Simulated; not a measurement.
# Sn2P2O6H2Rh4Tb2, PBE: a self-consistent calculation at fixed positions

Program: an electronic-structure code (development build), plane waves with its own PAW datasets. The cell is a stack of two films. It was generated, and needn't be a real material.

## Input

Lengths are in Å, energies in eV and positions fractional. Keys for the starting density, mixing and convergence are left out.

```yaml
crystal:
  lattice:
    - [5.727057, 0.024934, 0.017813]
    - [-0.418736, -4.948302, 0.010669]
    - [0.033473, -0.025856, 10.763378]
  atoms:
    - { symbol: Sn, position: [0.13205, 0.399109, 0.155889] }
    - { symbol: Sn, position: [0.629789, 0.40746, 0.419361] }
    - { symbol: P, position: [0.741974, 0.836796, 0.159042] }
    - { symbol: P, position: [0.242826, 0.845436, 0.41399] }
    - { symbol: O, position: [0.914955, 0.701512, 0.092078] }
    - { symbol: O, position: [0.417125, 0.701917, 0.483863] }
    - { symbol: O, position: [0.60681, 0.628846, 0.250772] }
    - { symbol: O, position: [0.103236, 0.627175, 0.322661] }
    - { symbol: O, position: [0.839413, 0.117647, 0.225259] }
    - { symbol: O, position: [0.339618, 0.122056, 0.351993] }
    - { symbol: H, position: [0.577512, 0.892109, 0.080605] }
    - { symbol: H, position: [0.076966, 0.894117, 0.490522] }
    - { symbol: Rh, position: [0.653036, 0.92238, 0.665135] }
    - { symbol: Rh, position: [0.654618, 0.416232, 0.663197] }
    - { symbol: Rh, position: [0.404612, 0.164609, 0.83593] }
    - { symbol: Rh, position: [0.903888, 0.163289, 0.838652] }
    - { symbol: Tb, position: [0.651858, 0.662568, 0.922498] }
    - { symbol: Tb, position: [0.158031, 0.662659, 0.749694] }
kpoints:
  mp_grid: { grid: [3, 4, 2], shift: [0.5, 0.0, 0.0] }
magnetization:
  spin_polarized: false
scf:
  occupations: { method: fermi_dirac }
  lower_state_search: "off"
hamiltonian:
  pseudopotentials: { kind: paw }
  xc: pbe
basis:
  ecutwfc: 420
```

## Result

- Free energy: -62484.8534 eV per cell, -3471.3807 eV per atom (its zero depends on the PAW datasets)
- Energy extrapolated to zero smearing: -62483.9334 eV per cell
- Valence electrons: 182
- k-points at the start of the run: 14
- Spin: not polarised

Electrons near each atom are the smooth valence density's integral over a sphere (radii in Å: Sn 1.40, P 1.39, O 0.95, H 0.66, Rh 1.40, Tb 1.40). The spheres may overlap, only waves up to 11 Å⁻¹ are summed, and the values aren't ionic charges.

| Atom | Electrons |
|---|---|
| Sn 1 | 12.14 |
| Sn 2 | 12.25 |
| P 3 | 8.82 |
| P 4 | 8.46 |
| O 5 | 6.05 |
| O 6 | 5.97 |
| O 7 | 5.86 |
| O 8 | 5.81 |
| O 9 | 5.77 |
| O 10 | 5.82 |
| H 11 | 0.87 |
| H 12 | 0.87 |
| Rh 13 | 16.25 |
| Rh 14 | 16.37 |
| Rh 15 | 16.16 |
| Rh 16 | 16.14 |
| Tb 17 | 17.00 |
| Tb 18 | 16.84 |

Long-wave Fourier components of the smooth valence density, as its integral over the cell times exp(-iG·r), in electrons:

| h k l | d, Å | Re | Im |
|---|---|---|---|
| 0 0 1 | 10.763 | 4.32 | 33.0 |
| 1 0 0 | 5.705 | -17.5 | 24.2 |
| 0 0 2 | 5.382 | -39.0 | 15.9 |
| 1 0 1 | 5.054 | 6.25 | -11.5 |
| 1 0 -1 | 5.027 | 30.8 | 16.9 |
| 0 1 0 | 4.946 | -17.1 | 5.71 |
| 0 1 1 | 4.503 | 4.78 | 10.1 |
| 0 1 -1 | 4.486 | 1.46 | -11.7 |
| 1 0 2 | 3.928 | -1.22 | -2.92 |
| 1 -1 0 | 3.913 | 0.47 | 0.38 |
| 1 0 -2 | 3.902 | -25.0 | 16.2 |
| 1 -1 1 | 3.678 | 18.5 | 3.92 |
| 1 -1 -1 | 3.676 | 12.9 | 21.8 |
| 0 1 2 | 3.651 | 7.03 | 15.7 |

This state isn't known to be the ground state.
